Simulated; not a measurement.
# SnS4Cu2Hg, r2SCAN +U: a self-consistent calculation at fixed positions

Program: an electronic-structure code (development build), plane waves with its own PAW datasets. The cell is a known structure type with other elements put in, then strained and with its atoms displaced. It was generated, and needn't be a real material.

## Input

Lengths are in Å, energies in eV and positions fractional. Keys for the starting density, mixing and convergence are left out.

```yaml
crystal:
  lattice:
    - [0.024047, 5.756435, -0.01985]
    - [5.722013, 0.024047, -0.076766]
    - [2.948218, 2.909683, -5.632841]
  atoms:
    - { symbol: Sn, position: [0.540276, 0.512674, 0.006541] }
    - { symbol: S, position: [0.428405, 0.457538, 0.700927] }
    - { symbol: S, position: [0.621632, 0.154812, 0.252698] }
    - { symbol: S, position: [0.908898, 0.932814, 0.696461] }
    - { symbol: S, position: [0.09527, 0.621258, 0.314129] }
    - { symbol: Cu, position: [0.748089, 0.285442, 0.482582] }
    - { symbol: Cu, position: [0.289356, 0.740623, 0.511006] }
    - { symbol: Hg, position: [0.952552, 0.941675, 0.036694] }
kpoints:
  mp_grid: { grid: [4, 4, 3], shift: [0.0, 0.5, 0.5] }
magnetization:
  spin_polarized: true
scf:
  occupations: { method: fermi_dirac, width: 0.0775 }
hamiltonian:
  pseudopotentials: { kind: paw }
  xc: r2scan
  hubbard:
    projectors: all-electron-ortho-atomic
    sites: [{ species: Cu, l: d, u_eff: 1.58 }]
basis:
  ecutwfc: 500
```

## Result

- Free energy: -36753.4363 eV per cell, -4594.1795 eV per atom (its zero depends on the PAW datasets)
- Energy extrapolated to zero smearing: -36753.4354 eV per cell
- Valence electrons: 96
- k-points at the start of the run: 24
- Spin: collinear, with every site's spin moment under 0.01 μB

Electrons near each atom are the smooth valence density's integral over a sphere (radii in Å: Sn 1.40, S 1.32, Cu 1.40, Hg 1.40). The spheres may overlap, only waves up to 11 Å⁻¹ are summed, and the values aren't ionic charges.

| Atom | Electrons |
|---|---|
| Sn 1 | 12.21 |
| S 2 | 5.50 |
| S 3 | 5.50 |
| S 4 | 5.29 |
| S 5 | 5.30 |
| Cu 6 | 18.60 |
| Cu 7 | 18.80 |
| Hg 8 | 18.56 |

Long-wave Fourier components of the smooth valence density, as its integral over the cell times exp(-iG·r), in electrons:

| h k l | d, Å | Re | Im |
|---|---|---|---|
| 0 0 1 | 5.583 | -11.5 | -5.09 |
| 0 1 1 | 5.147 | 7.04 | 2.25 |
| 1 0 1 | 5.130 | 12.4 | 3.80 |
| 1 0 0 | 5.102 | 0.98 | 9.20 |
| 0 1 0 | 5.037 | -1.28 | 7.24 |
| 1 1 1 | 4.074 | -8.38 | 10.0 |
| 1 -1 0 | 4.041 | -6.39 | -1.75 |
| 1 1 2 | 3.329 | 48.1 | -17.2 |
| 1 -1 -1 | 3.296 | 53.0 | -12.2 |
| 1 1 0 | 3.254 | 51.9 | 9.68 |
| 1 -1 1 | 3.252 | 46.6 | 4.91 |
| 0 1 2 | 3.159 | 4.78 | -0.64 |
| 1 0 2 | 3.135 | -2.15 | 1.97 |
| 1 0 -1 | 3.116 | 3.12 | 8.80 |

This state isn't known to be the ground state.
